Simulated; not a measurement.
# Ga3Ir3Co3, a composed functional: a self-consistent calculation at fixed positions

Program: an electronic-structure code (development build), plane waves with its own PAW datasets. The cell is a known structure type with other elements put in, then strained and with its atoms displaced. It was generated, and needn't be a real material.

## Input

Lengths are in Å, energies in eV and positions fractional. Keys for the starting density, mixing and convergence are left out.

```yaml
crystal:
  lattice:
    - [6.530191, 0.015073, 0.009923]
    - [-3.252041, 5.733656, 0.068504]
    - [0.005999, 0.051287, 3.968164]
  atoms:
    - { symbol: Ga, position: [0.337112, 0.712832, 0.499611] }
    - { symbol: Ga, position: [0.672931, 0.337386, 0.490996] }
    - { symbol: Ga, position: [0.997634, 0.971091, 0.037097] }
    - { symbol: Ir, position: [0.214015, 0.971093, 0.519788] }
    - { symbol: Ir, position: [0.760313, 0.772317, 0.485065] }
    - { symbol: Ir, position: [0.021568, 0.248191, 0.457932] }
    - { symbol: Co, position: [0.55371, 0.998729, 0.991967] }
    - { symbol: Co, position: [0.427057, 0.432459, 0.990511] }
    - { symbol: Co, position: [0.998849, 0.599491, 0.99266] }
kpoints:
  mp_grid: { grid: [2, 2, 3], shift: [0, 0, 0] }
magnetization:
  spin_polarized: false
scf:
  occupations: { method: fermi_dirac }
hamiltonian:
  pseudopotentials: { kind: paw }
  xc:
    exchange: hjs_pbesol
    correlation: pbesol
    exx: { coeff: 0.226, omega: 0.231 }
basis:
  ecutwfc: 420
```

## Result

The hybrid ran on the mesh above. Its free energy and density were then corrected to a 3×3×5 mesh, by adding the change that a PBEsol run showed between the two meshes.

- Free energy: -62050.2146 eV per cell, -6894.4683 eV per atom (its zero depends on the PAW datasets)
- Valence electrons: 141
- k-points at the start of the run: 8
- Spin: not polarised

Electrons near each atom are the smooth valence density's integral over a sphere (radii in Å: Ga 1.40, Ir 1.40, Co 1.39). The spheres may overlap, only waves up to 11 Å⁻¹ are summed, and the values aren't ionic charges.

| Atom | Electrons |
|---|---|
| Ga 1 | 12.42 |
| Ga 2 | 11.93 |
| Ga 3 | 12.80 |
| Ir 4 | 16.25 |
| Ir 5 | 16.10 |
| Ir 6 | 15.87 |
| Co 7 | 16.16 |
| Co 8 | 16.00 |
| Co 9 | 16.20 |

Long-wave Fourier components of the smooth valence density, as its integral over the cell times exp(-iG·r), in electrons:

| h k l | d, Å | Re | Im |
|---|---|---|---|
| 0 1 0 | 5.740 | 7.98 | 8.79 |
| 1 0 0 | 5.687 | 5.75 | -2.71 |
| 1 -1 0 | 5.665 | 2.91 | -6.10 |
| 0 0 1 | 3.967 | -4.77 | -3.72 |
| 1 1 0 | 3.308 | 5.37 | 1.77 |
| 0 1 1 | 3.304 | -7.59 | -0.54 |
| 1 -2 0 | 3.295 | -3.95 | 4.33 |
| 1 0 1 | 3.277 | -3.25 | -5.62 |
| 1 -1 -1 | 3.265 | -5.33 | 0.26 |
| 2 -1 0 | 3.265 | 8.59 | -3.68 |
| 1 -1 1 | 3.234 | 1.73 | -6.94 |
| 1 0 -1 | 3.231 | -8.25 | 4.84 |
| 0 1 -1 | 3.225 | -3.18 | 1.99 |
| 0 2 0 | 2.870 | 10.8 | 10.6 |

This state isn't known to be the ground state.
